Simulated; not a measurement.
# Nb4O12K4, r2SCAN +U: a self-consistent calculation at fixed positions

Program: an electronic-structure code (development build), plane waves with its own PAW datasets. The cell is a crystal's, with a point defect. It was generated, and needn't be a real material.

## Input

Lengths are in Å, energies in eV and positions fractional. Keys for the starting density, mixing and convergence are left out.

```yaml
crystal:
  lattice:
    - [3.98772014, 3.98772014, 0.0]
    - [-3.98772014, 3.98772014, 0.0]
    - [0.0, 0.0, 7.97544027]
  atoms:
    - { symbol: Nb, position: [0.0, 0.0, 0.0], spin: 1.0 }
    - { symbol: Nb, position: [0.0, 0.0, 0.5] }
    - { symbol: Nb, position: [0.5, 0.5, 0.0] }
    - { symbol: Nb, position: [0.5, 0.5, 0.5] }
    - { symbol: O, position: [0.267300985, 0.732699015, 0.0] }
    - { symbol: O, position: [0.25, 0.75, 0.5] }
    - { symbol: O, position: [0.732699015, 0.267300985, 0.0] }
    - { symbol: O, position: [0.75, 0.25, 0.5] }
    - { symbol: O, position: [0.267300985, 0.267300985, 0.0] }
    - { symbol: O, position: [0.25, 0.25, 0.5] }
    - { symbol: O, position: [0.732699015, 0.732699015, 0.0] }
    - { symbol: O, position: [0.75, 0.75, 0.5] }
    - { symbol: O, position: [0.0, 0.0, 0.267300985] }
    - { symbol: O, position: [0.0, 0.0, 0.732699015] }
    - { symbol: O, position: [0.5, 0.5, 0.25] }
    - { symbol: O, position: [0.5, 0.5, 0.75] }
    - { symbol: K, position: [0.5, 0.0, 0.25] }
    - { symbol: K, position: [0.5, 0.0, 0.75] }
    - { symbol: K, position: [0.0, 0.5, 0.25] }
    - { symbol: K, position: [0.0, 0.5, 0.75] }
kpoints:
  mp_grid: { grid: [3, 3, 3], shift: [0.0, 0.0, 0.5] }
magnetization:
  spin_polarized: true
scf:
  occupations: { method: fermi_dirac }
hamiltonian:
  pseudopotentials: { kind: paw }
  xc: r2scan
  hubbard:
    projectors: all-electron-ortho-atomic
    sites: [{ species: Nb, l: d, u_eff: 5.51 }]
basis:
  ecutwfc: 500
total_charge: -1
```

## Result

- Free energy: -31236.5246 eV per cell, -1561.8262 eV per atom (its zero depends on the PAW datasets)
- Energy extrapolated to zero smearing: -31236.5246 eV per cell
- Valence electrons: 161
- k-points at the start of the run: 14 (the crystal's symmetry wasn't imposed)
- Spin: collinear
- Total spin moment of the cell: about 1.0 μB

Electrons near each atom are the smooth valence density's integral over a sphere (radii in Å: Nb 1.40, O 0.95, K 1.40). The spheres may overlap, only waves up to 11 Å⁻¹ are summed, and the values aren't ionic charges. The spin moments are the program's own, from other spheres that don't overlap.

| Atom | Electrons | Spin moment, μB |
|---|---|---|
| Nb 1 | 11.21 | 0.56 |
| Nb 2 | 12.32 | 0.02 |
| Nb 3 | 12.80 | 0.01 |
| Nb 4 | 11.84 | 0.01 |
| O 5 | 5.88 | -0.01 |
| O 6 | 5.85 | 0.00 |
| O 7 | 5.88 | -0.01 |
| O 8 | 5.85 | 0.00 |
| O 9 | 5.88 | -0.01 |
| O 10 | 5.85 | 0.00 |
| O 11 | 5.88 | -0.01 |
| O 12 | 5.85 | 0.00 |
| O 13 | 5.87 | -0.01 |
| O 14 | 5.87 | -0.01 |
| O 15 | 5.85 | 0.00 |
| O 16 | 5.85 | 0.00 |
| K 17 | 7.95 | 0.00 |
| K 18 | 7.95 | 0.00 |
| K 19 | 7.95 | 0.00 |
| K 20 | 7.95 | 0.00 |

Long-wave Fourier components of the smooth valence density, as its integral over the cell times exp(-iG·r), in electrons:

| h k l | d, Å | Re | Im |
|---|---|---|---|
| 0 0 1 | 7.975 | -1.24 | 0.00 |
| 0 1 0 | 5.639 | -2.52 | 0.00 |
| 1 0 0 | 5.639 | -2.46 | 0.00 |
| 0 1 1 | 4.605 | -3.61 | 0.00 |
| 0 1 -1 | 4.605 | -3.61 | 0.00 |
| 1 0 1 | 4.605 | -3.57 | 0.00 |
| 1 0 -1 | 4.605 | -3.57 | 0.00 |
| 1 1 0 | 3.988 | 29.7 | 0.00 |
| 1 -1 0 | 3.988 | 29.7 | 0.00 |
| 0 0 2 | 3.988 | 29.6 | 0.00 |
| 1 1 1 | 3.567 | -0.78 | 0.00 |
| 1 1 -1 | 3.567 | -0.78 | 0.00 |
| 1 -1 1 | 3.567 | -0.78 | 0.00 |
| 1 -1 -1 | 3.567 | -0.78 | 0.00 |

This state isn't known to be the ground state.
